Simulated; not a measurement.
# Fe2Se2, a composed functional: a self-consistent calculation at fixed positions

Program: an electronic-structure code (development build), plane waves with its own PAW datasets. The cell is a known structure type with other elements put in, at an estimated volume. It was generated, and needn't be a real material.

## Input

Lengths are in Å, energies in eV and positions fractional. Keys for the starting density, mixing and convergence are left out.

```yaml
crystal:
  lattice:
    - [2.036898, 3.528007, 0.0]
    - [-2.036898, 3.528007, 0.0]
    - [0.0, 0.0, 6.644639]
  atoms:
    - { symbol: Fe, position: [0.33333, 0.33334, 0.0], spin: 4.0 }
    - { symbol: Fe, position: [0.66666, 0.66667, 0.5], spin: -4.0 }
    - { symbol: Se, position: [0.33333, 0.33334, 0.385] }
    - { symbol: Se, position: [0.66666, 0.66667, 0.885] }
kpoints:
  mp_grid: { grid: [5, 5, 3], shift: [0, 0, 0] }
magnetization:
  spin_polarized: true
scf:
  occupations: { method: fermi_dirac }
hamiltonian:
  pseudopotentials: { kind: paw }
  xc:
    exchange: pbe
    correlation: pbe
    exx: { coeff: 0.435, omega: 0.264 }
basis:
  ecutwfc: 420
```

## Result

- Free energy: -19904.3755 eV per cell, -4976.0939 eV per atom (its zero depends on the PAW datasets)
- Energy extrapolated to zero smearing: -19904.3755 eV per cell
- Valence electrons: 64
- k-points at the start of the run: 12
- Spin: collinear
- Total spin moment of the cell: about 0.0 μB

Electrons near each atom are the smooth valence density's integral over a sphere (radii in Å: Fe 1.40, Se 1.40). The spheres may overlap, only waves up to 11 Å⁻¹ are summed, and the values aren't ionic charges. The spin moments are the program's own, from other spheres that don't overlap.

| Atom | Electrons | Spin moment, μB |
|---|---|---|
| Fe 1 | 15.12 | 3.63 |
| Fe 2 | 15.12 | -3.63 |
| Se 3 | 15.28 | -0.02 |
| Se 4 | 15.28 | 0.02 |

Long-wave Fourier components of the smooth valence density, as the integral over the cell of the density times exp(-iG·r), in electrons:

| h k l | d, Å | Re | Im |
|---|---|---|---|
| 0 1 0 | 3.528 | -24.3 | 0.00 |
| 1 0 0 | 3.528 | -24.3 | 0.00 |
| 1 1 0 | 3.528 | -24.3 | 0.00 |
| 0 0 2 | 3.322 | 26.7 | 23.2 |
| 0 1 1 | 3.116 | -12.9 | -5.36 |
| 0 1 -1 | 3.116 | 12.9 | -5.36 |
| 1 0 1 | 3.116 | -12.8 | -5.44 |
| 1 0 -1 | 3.116 | 12.8 | -5.44 |
| 1 1 1 | 3.116 | 12.9 | 5.36 |
| 1 1 -1 | 3.116 | -12.9 | 5.36 |
| 0 1 2 | 2.419 | -11.1 | -9.25 |
| 0 1 -2 | 2.419 | -11.1 | 9.25 |
| 1 0 2 | 2.419 | -11.1 | -8.99 |
| 1 0 -2 | 2.419 | -11.1 | 8.99 |

This state isn't known to be the ground state.
